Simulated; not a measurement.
# Nd2Bi2, PBE: a self-consistent calculation at fixed positions

Program: an electronic-structure code (development build), plane waves with its own PAW datasets. The cell matches entry 9008686 of the Crystallography Open Database, at 1.046 times its volume per atom.

## Input

Lengths are in Å, energies in eV and positions fractional. Keys for the starting density, mixing and convergence are left out.

```yaml
crystal:
  lattice:
    - [3.26104597, 6.52209194, 3.26104597]
    - [3.26104597, 0.0, 3.26104597]
    - [-3.26104597, 0.0, 3.26104597]
  atoms:
    - { symbol: Nd, position: [0.0, 0.0, 0.0], spin: 3.0 }
    - { symbol: Nd, position: [0.5, 0.0, 0.5], spin: -3.0 }
    - { symbol: Bi, position: [0.0, 0.5, 0.5] }
    - { symbol: Bi, position: [0.5, 0.5, 0.0] }
kpoints:
  mp_grid: { grid: [3, 5, 4], shift: [0.0, 0.0, 0.5] }
magnetization:
  spin_polarized: true
scf:
  occupations: { method: fermi_dirac, width: 0.0158 }
  lower_state_search: "off"
hamiltonian:
  pseudopotentials: { kind: paw }
  xc: pbe
basis:
  ecutwfc: 420
```

## Result

- Free energy: -39458.6726 eV per cell, -9864.6681 eV per atom (its zero depends on the PAW datasets)
- Energy extrapolated to zero smearing: -39458.6725 eV per cell
- Valence electrons: 58
- k-points at the start of the run: 16
- Spin: collinear
- Total spin moment of the cell: about 0.0 μB

Electrons near each atom are the smooth valence density's integral over a sphere (radii in Å: Nd 1.40, Bi 1.40). The spheres may overlap, only waves up to 11 Å⁻¹ are summed, and the values aren't ionic charges. The spin moments are the program's own, from other spheres that don't overlap.

| Atom | Electrons | Spin moment, μB |
|---|---|---|
| Nd 1 | 11.49 | 3.24 |
| Nd 2 | 11.49 | -3.24 |
| Bi 3 | 13.03 | -0.03 |
| Bi 4 | 13.03 | 0.03 |

Long-wave Fourier components of the smooth valence density, as its integral over the cell times exp(-iG·r), in electrons:

| h k l | d, Å | Re | Im |
|---|---|---|---|
| 0 1 0 | 3.765 | -3.05 | 0.00 |
| 1 0 1 | 3.765 | -3.04 | 0.00 |
| 1 0 -1 | 3.765 | -3.04 | 0.00 |
| 2 1 0 | 3.765 | -3.05 | 0.00 |
| 1 1 1 | 3.261 | 31.7 | 0.00 |
| 1 1 -1 | 3.261 | 31.7 | 0.00 |
| 2 0 0 | 3.261 | 31.7 | 0.00 |
| 3 1 -1 | 2.306 | 19.9 | 0.00 |
| 0 0 2 | 2.306 | 19.9 | 0.00 |
| 1 -1 1 | 2.306 | 19.9 | 0.00 |
| 1 -1 -1 | 2.306 | 19.9 | 0.00 |
| 2 2 0 | 2.306 | 19.9 | 0.00 |
| 3 1 1 | 2.306 | 19.9 | 0.00 |
| 0 1 -2 | 1.966 | -2.04 | 0.00 |

This state isn't known to be the ground state. An open f shell has many self-consistent states, and a run often ends in a higher one.
